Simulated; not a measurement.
# NaF6, a composed functional: a self-consistent calculation at fixed positions

Program: an electronic-structure code (development build), plane waves with its own PAW datasets. The system is an isolated atom, molecule or cluster in a periodic box.

## Input

Lengths are in Å, energies in eV and positions fractional. Keys for the starting density, mixing and convergence are left out.

```yaml
crystal:
  lattice:
    - [11.100899, 0.0, 0.0]
    - [0.0, 11.100899, 0.0]
    - [0.0, 0.0, 11.100899]
  atoms:
    - { symbol: Na, position: [0.5, 0.5, 0.5] }
    - { symbol: F, position: [0.682137687, 0.5, 0.5] }
    - { symbol: F, position: [0.5, 0.682137687, 0.5] }
    - { symbol: F, position: [0.317862313, 0.5, 0.5] }
    - { symbol: F, position: [0.5, 0.317862313, 0.5] }
    - { symbol: F, position: [0.5, 0.5, 0.682137687] }
    - { symbol: F, position: [0.5, 0.5, 0.317862313] }
kpoints:
  mp_grid: { grid: [1, 1, 1], shift: [0, 0, 0] }
magnetization:
  spin_polarized: true
scf:
  occupations: { method: gaussian, width: 0.0369 }
hamiltonian:
  pseudopotentials: { kind: paw }
  xc: { exchange: pbesol, correlation: pbesol, exx: { coeff: 0.35 } }
basis:
  ecutwfc: 420
```

## Result

- Free energy: -6284.0655 eV per cell, -897.7236 eV per atom (its zero depends on the PAW datasets)
- Energy extrapolated to zero smearing: -6284.0655 eV per cell
- Valence electrons: 51
- k-points at the start of the run: 1
- Spin: collinear
- Total spin moment of the cell: about 5.0 μB

Electrons near each atom are the smooth valence density's integral over a sphere (radii in Å: Na 1.40, F 0.96). The spheres may overlap, only waves up to 11 Å⁻¹ are summed, and the values aren't ionic charges. The spin moments are the program's own, from other spheres that don't overlap.

| Atom | Electrons | Spin moment, μB |
|---|---|---|
| Na 1 | 9.31 | -0.01 |
| F 2 | 6.37 | 0.77 |
| F 3 | 6.37 | 0.78 |
| F 4 | 6.37 | 0.77 |
| F 5 | 6.37 | 0.78 |
| F 6 | 6.37 | 0.78 |
| F 7 | 6.37 | 0.78 |

Long-wave Fourier components of the smooth valence density, as its integral over the cell times exp(-iG·r), in electrons:

| h k l | d, Å | Re | Im |
|---|---|---|---|
| 0 0 1 | 11.101 | -41.8 | 0.00 |
| 0 1 0 | 11.101 | -41.8 | 0.00 |
| 1 0 0 | 11.101 | -41.8 | 0.00 |
| 0 1 1 | 7.849 | 32.9 | 0.00 |
| 0 1 -1 | 7.849 | 33.0 | 0.00 |
| 1 0 1 | 7.849 | 32.9 | 0.00 |
| 1 0 -1 | 7.849 | 33.0 | 0.00 |
| 1 1 0 | 7.849 | 33.0 | 0.00 |
| 1 -1 0 | 7.849 | 32.9 | 0.00 |
| 1 1 1 | 6.409 | -24.4 | 0.00 |
| 1 1 -1 | 6.409 | -24.5 | 0.00 |
| 1 -1 1 | 6.409 | -24.4 | 0.00 |
| 1 -1 -1 | 6.409 | -24.4 | 0.00 |
| 0 0 2 | 5.550 | 25.4 | 0.00 |

This state isn't known to be the ground state.
